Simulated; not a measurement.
# Rh6Ta2, PBE0: a self-consistent calculation at fixed positions

Program: an electronic-structure code (development build), plane waves with its own PAW datasets. The cell is a known structure type with other elements put in, at an estimated volume. It was generated, and needn't be a real material.

## Input

Lengths are in Å, energies in eV and positions fractional. Keys for the starting density, mixing and convergence are left out.

```yaml
crystal:
  lattice:
    - [5.397285, 0.0, 0.0]
    - [0.0, 4.444135, 0.0]
    - [0.0, 0.0, 4.750157]
  atoms:
    - { symbol: Rh, position: [0.0, 0.5, 0.345] }
    - { symbol: Rh, position: [0.5, 0.0, 0.655] }
    - { symbol: Rh, position: [0.25, 0.0, 0.155] }
    - { symbol: Rh, position: [0.75, 0.0, 0.155] }
    - { symbol: Rh, position: [0.75, 0.5, 0.845] }
    - { symbol: Rh, position: [0.25, 0.5, 0.845] }
    - { symbol: Ta, position: [0.0, 0.0, 0.655] }
    - { symbol: Ta, position: [0.5, 0.5, 0.345] }
kpoints:
  mp_grid: { grid: [2, 3, 2], shift: [0, 0, 0] }
magnetization:
  spin_polarized: false
scf:
  occupations: { method: fermi_dirac }
hamiltonian:
  pseudopotentials: { kind: paw }
  xc: pbe0
basis:
  ecutwfc: 420
```

## Result

The hybrid ran on the mesh above. Its free energy and density were then corrected to a 4×4×4 mesh, by adding the change that a PBE run showed between the two meshes.

- Free energy: -58290.5196 eV per cell, -7286.3150 eV per atom (its zero depends on the PAW datasets)
- Valence electrons: 128
- k-points at the start of the run: 8
- Spin: not polarised

Electrons near each atom are the smooth valence density's integral over a sphere (radii in Å: Rh 1.40, Ta 1.40). The spheres may overlap, only waves up to 11 Å⁻¹ are summed, and the values aren't ionic charges.

| Atom | Electrons |
|---|---|
| Rh 1 | 16.60 |
| Rh 2 | 16.60 |
| Rh 3 | 16.60 |
| Rh 4 | 16.60 |
| Rh 5 | 16.60 |
| Rh 6 | 16.60 |
| Ta 7 | 11.28 |
| Ta 8 | 11.28 |

Long-wave Fourier components of the smooth valence density, as the integral over the cell of the density times exp(-iG·r), in electrons:

| h k l | d, Å | Re | Im |
|---|---|---|---|
| 0 0 1 | 4.750 | 4.97 | 0.00 |
| 1 0 1 | 3.566 | 0.00 | -7.22 |
| 1 0 -1 | 3.566 | 0.00 | 7.22 |
| 1 1 0 | 3.431 | -8.71 | 0.00 |
| 1 -1 0 | 3.431 | -8.71 | 0.00 |
| 0 1 1 | 3.245 | 0.00 | -7.22 |
| 0 1 -1 | 3.245 | 0.00 | 7.22 |
| 1 1 1 | 2.781 | 4.70 | 0.00 |
| 1 1 -1 | 2.781 | 4.70 | 0.00 |
| 1 -1 1 | 2.781 | 4.70 | 0.00 |
| 1 -1 -1 | 2.781 | 4.70 | 0.00 |
| 2 0 0 | 2.699 | -8.11 | 0.00 |
| 0 0 2 | 2.375 | -21.9 | 0.00 |
| 2 0 1 | 2.346 | -33.1 | 0.00 |

This state isn't known to be the ground state.
